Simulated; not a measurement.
# OsBa2O6Ca, a composed functional: a self-consistent calculation at fixed positions

Program: an electronic-structure code (development build), plane waves with its own PAW datasets. The cell is a known structure type with other elements put in, at an estimated volume. It was generated, and needn't be a real material.

## Input

Lengths are in Å, energies in eV and positions fractional. Keys for the starting density, mixing and convergence are left out.

```yaml
crystal:
  lattice:
    - [0.0, 5.91042358, 0.0]
    - [5.91042358, 0.0, 0.0]
    - [2.95521179, 2.95521179, -4.19767281]
  atoms:
    - { symbol: Os, position: [0.0, 0.0, 0.0] }
    - { symbol: Ba, position: [0.75, 0.25, 0.5] }
    - { symbol: Ba, position: [0.25, 0.75, 0.5] }
    - { symbol: O, position: [0.257, 0.212, 0.0] }
    - { symbol: O, position: [0.212, 0.743, 0.0] }
    - { symbol: O, position: [0.743, 0.788, 0.0] }
    - { symbol: O, position: [0.788, 0.257, 0.0] }
    - { symbol: O, position: [0.231, 0.231, 0.538] }
    - { symbol: O, position: [0.769, 0.769, 0.462] }
    - { symbol: Ca, position: [0.5, 0.5, 0.0] }
kpoints:
  mp_grid: { grid: [4, 4, 4], shift: [0.0, 0.0, 0.0] }
magnetization:
  spin_polarized: false
scf:
  occupations: { method: fermi_dirac }
  lower_state_search: "off"
hamiltonian:
  pseudopotentials: { kind: paw }
  xc: { exchange: { rpbe: 0.3, slater: 0.7 }, correlation: pbe }
basis:
  ecutwfc: 420
```

## Result

- Free energy: -27821.8201 eV per cell, -2782.1820 eV per atom (its zero depends on the PAW datasets)
- Energy extrapolated to zero smearing: -27821.7144 eV per cell
- Valence electrons: 82
- k-points at the start of the run: 14
- Spin: not polarised

Electrons near each atom are the smooth valence density's integral over a sphere (radii in Å: Os 1.40, Ba 1.40, O 0.95, Ca 1.40). The spheres may overlap, only waves up to 11 Å⁻¹ are summed, and the values aren't ionic charges.

| Atom | Electrons |
|---|---|
| Os 1 | 15.54 |
| Ba 2 | 7.35 |
| Ba 3 | 7.35 |
| O 4 | 5.62 |
| O 5 | 5.62 |
| O 6 | 5.62 |
| O 7 | 5.62 |
| O 8 | 5.63 |
| O 9 | 5.63 |
| Ca 10 | 8.92 |

Long-wave Fourier components of the smooth valence density, as its integral over the cell times exp(-iG·r), in electrons:

| h k l | d, Å | Re | Im |
|---|---|---|---|
| 0 1 0 | 4.833 | 8.01 | 0.00 |
| 0 1 1 | 4.833 | 8.01 | 0.00 |
| 1 0 0 | 4.833 | 8.01 | 0.00 |
| 1 0 1 | 4.833 | 8.01 | 0.00 |
| 0 0 1 | 4.198 | 18.4 | 0.00 |
| 1 1 1 | 4.179 | 17.8 | 0.00 |
| 1 -1 0 | 4.179 | 17.8 | 0.00 |
| 1 1 0 | 2.962 | 12.1 | 0.00 |
| 1 1 2 | 2.962 | 12.1 | 0.00 |
| 1 -1 1 | 2.962 | 12.1 | 0.00 |
| 1 -1 -1 | 2.962 | 12.1 | 0.00 |
| 0 2 1 | 2.955 | 13.0 | 0.00 |
| 2 0 1 | 2.955 | 13.0 | 0.00 |
| 0 1 2 | 2.529 | 1.19 | 0.00 |

This state isn't known to be the ground state.
